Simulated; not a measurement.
# Rh5CaAs4, PBE: a self-consistent calculation at fixed positions

Program: an electronic-structure code (development build), plane waves with its own PAW datasets. The cell is a crystal's, with a point defect. It was generated, and needn't be a real material.

## Input

Lengths are in Å, energies in eV and positions fractional. Keys for the starting density, mixing and convergence are left out.

```yaml
crystal:
  lattice:
    - [7.026783, 0.053682, -0.003435]
    - [-3.466902, 6.031574, -0.030371]
    - [-0.001791, -0.019322, 3.689068]
  atoms:
    - { symbol: Rh, position: [0.524105, 0.4536, 0.001696] }
    - { symbol: Rh, position: [0.545002, 0.073371, 0.98909] }
    - { symbol: Ca, position: [0.991197, 0.988711, 0.004469] }
    - { symbol: As, position: [0.801081, 0.178208, 0.503585] }
    - { symbol: As, position: [0.365273, 0.185188, 0.488672] }
    - { symbol: As, position: [0.81552, 0.624354, 0.484498] }
    - { symbol: As, position: [0.330956, 0.662641, 0.999384] }
    - { symbol: Rh, position: [0.200737, 0.796074, 0.492441] }
    - { symbol: Rh, position: [0.588561, 0.802905, 0.494602] }
    - { symbol: Rh, position: [0.198715, 0.395383, 0.507383] }
kpoints:
  mp_grid: { grid: [3, 3, 5], shift: [0.5, 0.5, 0.5] }
magnetization:
  spin_polarized: false
scf:
  occupations: { method: fermi_dirac }
  lower_state_search: "off"
hamiltonian:
  pseudopotentials: { kind: paw }
  xc: pbe
basis:
  ecutwfc: 420
```

## Result

- Free energy: -53260.7774 eV per cell, -5326.0777 eV per atom (its zero depends on the PAW datasets)
- Energy extrapolated to zero smearing: -53260.7114 eV per cell
- Valence electrons: 155
- k-points at the start of the run: 23
- Spin: not polarised

Electrons near each atom are the smooth valence density's integral over a sphere (radii in Å: Rh 1.40, Ca 1.40, As 1.40). The spheres may overlap, only waves up to 11 Å⁻¹ are summed, and the values aren't ionic charges.

| Atom | Electrons |
|---|---|
| Rh 1 | 16.56 |
| Rh 2 | 16.60 |
| Ca 3 | 8.68 |
| As 4 | 14.54 |
| As 5 | 14.75 |
| As 6 | 14.33 |
| As 7 | 14.86 |
| Rh 8 | 16.68 |
| Rh 9 | 16.77 |
| Rh 10 | 16.68 |

Long-wave Fourier components of the smooth valence density, as its integral over the cell times exp(-iG·r), in electrons:

| h k l | d, Å | Re | Im |
|---|---|---|---|
| 1 0 0 | 6.119 | -30.1 | -10.5 |
| 0 1 0 | 6.058 | -0.64 | 5.51 |
| 1 -1 0 | 6.038 | -2.61 | 7.53 |
| 0 0 1 | 3.689 | -28.3 | -1.51 |
| 1 1 0 | 3.525 | 3.23 | 11.3 |
| 2 -1 0 | 3.513 | 4.04 | 2.01 |
| 1 -2 0 | 3.478 | -18.1 | 3.35 |
| 1 0 -1 | 3.168 | -19.2 | 0.23 |
| 0 1 -1 | 3.166 | -1.40 | -2.28 |
| 1 -1 1 | 3.154 | 0.00 | -2.61 |
| 1 0 1 | 3.151 | -18.7 | -0.43 |
| 1 -1 -1 | 3.142 | 4.28 | 0.15 |
| 0 1 1 | 3.136 | 2.03 | -1.34 |
| 2 0 0 | 3.059 | -9.18 | 1.06 |

This state isn't known to be the ground state.
